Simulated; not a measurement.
# KO8AuS2, a composed functional: a self-consistent calculation at fixed positions

Program: an electronic-structure code (development build), plane waves with its own PAW datasets. The cell is a known structure type with other elements put in, then strained and with its atoms displaced. It was generated, and needn't be a real material.

## Input

Lengths are in Å, energies in eV and positions fractional. Keys for the starting density, mixing and convergence are left out.

```yaml
crystal:
  lattice:
    - [0.034963, 5.15501, 0.080032]
    - [5.097784, -2.541426, -0.111958]
    - [3.211386, -0.079325, -6.486836]
  atoms:
    - { symbol: K, position: [0.513026, 0.992457, 0.500891] }
    - { symbol: O, position: [0.675226, 0.359511, 0.073688] }
    - { symbol: O, position: [0.327796, 0.641742, 0.924398] }
    - { symbol: Au, position: [0.002381, 0.994628, 0.01308] }
    - { symbol: O, position: [0.368323, 0.237803, 0.785059] }
    - { symbol: O, position: [0.133608, 0.758352, 0.202862] }
    - { symbol: O, position: [0.625412, 0.757799, 0.213254] }
    - { symbol: O, position: [0.851342, 0.230757, 0.799102] }
    - { symbol: S, position: [0.702371, 0.427358, 0.835138] }
    - { symbol: S, position: [0.299398, 0.60351, 0.159309] }
    - { symbol: O, position: [0.865919, 0.718539, 0.672063] }
    - { symbol: O, position: [0.169221, 0.291589, 0.33624] }
kpoints:
  mp_grid: { grid: [4, 4, 3], shift: [0.0, 0.0, 0.0] }
magnetization:
  spin_polarized: false
scf:
  occupations: { method: gaussian, width: 0.0646 }
  lower_state_search: "off"
hamiltonian:
  pseudopotentials: { kind: paw }
  xc: { exchange: rpbe, correlation: pbe }
basis:
  ecutwfc: 420
```

## Result

- Free energy: -21062.2604 eV per cell, -1755.1884 eV per atom (its zero depends on the PAW datasets)
- Energy extrapolated to zero smearing: -21062.2604 eV per cell
- Valence electrons: 88
- k-points at the start of the run: 26
- Spin: not polarised

Electrons near each atom are the smooth valence density's integral over a sphere (radii in Å: K 1.40, O 0.95, Au 1.40, S 1.32). The spheres may overlap, only waves up to 11 Å⁻¹ are summed, and the values aren't ionic charges.

| Atom | Electrons |
|---|---|
| K 1 | 7.81 |
| O 2 | 5.72 |
| O 3 | 5.69 |
| Au 4 | 18.39 |
| O 5 | 5.68 |
| O 6 | 5.93 |
| O 7 | 5.78 |
| O 8 | 5.72 |
| S 9 | 8.19 |
| S 10 | 8.15 |
| O 11 | 5.94 |
| O 12 | 5.80 |

Long-wave Fourier components of the smooth valence density, as its integral over the cell times exp(-iG·r), in electrons:

| h k l | d, Å | Re | Im |
|---|---|---|---|
| 0 0 1 | 6.439 | 24.4 | -1.02 |
| 0 1 1 | 4.924 | 11.7 | -0.06 |
| 0 1 0 | 4.551 | 7.63 | 1.47 |
| 1 0 0 | 4.536 | 6.59 | -0.13 |
| 1 -1 0 | 4.434 | 8.78 | -0.54 |
| 1 -1 -1 | 4.170 | 3.41 | -0.13 |
| 1 0 1 | 4.115 | 3.57 | -0.66 |
| 0 1 2 | 3.483 | 30.9 | -2.39 |
| 1 0 -1 | 3.402 | 18.7 | 0.48 |
| 1 -1 1 | 3.288 | 17.0 | -2.36 |
| 0 0 2 | 3.219 | 0.07 | -1.80 |
| 0 1 -1 | 3.107 | -7.72 | 1.14 |
| 1 -1 -2 | 2.983 | 10.8 | 1.86 |
| 1 0 2 | 2.914 | 10.3 | -2.26 |

This state isn't known to be the ground state.
